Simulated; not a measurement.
# Sr2P2Ag2, r2SCANh: a self-consistent calculation at fixed positions

Program: an electronic-structure code (development build), plane waves with its own PAW datasets. The cell is a known structure type with other elements put in, at an estimated volume. It was generated, and needn't be a real material.

## Input

Lengths are in Å, energies in eV and positions fractional. Keys for the starting density, mixing and convergence are left out.

```yaml
crystal:
  lattice:
    - [2.159165, 3.739783, 0.0]
    - [-2.159165, 3.739783, 0.0]
    - [0.0, 0.0, 8.47914]
  atoms:
    - { symbol: Sr, position: [0.0, 0.0, 0.0] }
    - { symbol: Sr, position: [0.0, 0.0, 0.5] }
    - { symbol: P, position: [0.3333, 0.3334, 0.25] }
    - { symbol: P, position: [0.6666, 0.6667, 0.75] }
    - { symbol: Ag, position: [0.3333, 0.3334, 0.75] }
    - { symbol: Ag, position: [0.6666, 0.6667, 0.25] }
kpoints:
  mp_grid: { grid: [3, 3, 1], shift: [0, 0, 0] }
magnetization:
  spin_polarized: false
scf:
  occupations: { method: fermi_dirac }
hamiltonian:
  pseudopotentials: { kind: paw }
  xc: r2scanh
basis:
  ecutwfc: 500
```

## Result

The hybrid ran on the mesh above. Its free energy and density were then corrected to a 5×5×2 mesh, by adding the change that an r2SCAN run showed between the two meshes.

- Free energy: -23840.9286 eV per cell, -3973.4881 eV per atom (its zero depends on the PAW datasets)
- Valence electrons: 68
- k-points at the start of the run: 4
- Spin: not polarised

Electrons near each atom are the smooth valence density's integral over a sphere (radii in Å: Sr 1.40, P 1.39, Ag 1.40). The spheres may overlap, only waves up to 11 Å⁻¹ are summed, and the values aren't ionic charges.

| Atom | Electrons |
|---|---|
| Sr 1 | 8.02 |
| Sr 2 | 8.02 |
| P 3 | 4.62 |
| P 4 | 4.62 |
| Ag 5 | 18.30 |
| Ag 6 | 18.30 |

Long-wave Fourier components of the smooth valence density, as its integral over the cell times exp(-iG·r), in electrons:

| h k l | d, Å | Re | Im |
|---|---|---|---|
| 0 0 2 | 4.240 | -24.1 | 0.00 |
| 0 1 0 | 3.740 | -5.63 | 0.01 |
| 1 0 0 | 3.740 | -5.63 | -0.01 |
| 1 1 0 | 3.740 | -5.62 | 0.00 |
| 0 1 1 | 3.422 | 19.7 | -0.01 |
| 0 1 -1 | 3.422 | -19.7 | 0.01 |
| 1 0 1 | 3.422 | 19.7 | 0.01 |
| 1 0 -1 | 3.422 | -19.7 | -0.01 |
| 1 1 1 | 3.422 | -19.7 | 0.00 |
| 1 1 -1 | 3.422 | 19.7 | 0.00 |
| 0 1 2 | 2.805 | 22.0 | 0.00 |
| 0 1 -2 | 2.805 | 22.0 | 0.00 |
| 1 0 2 | 2.805 | 22.0 | 0.00 |
| 1 0 -2 | 2.805 | 22.0 | 0.00 |

This state isn't known to be the ground state.
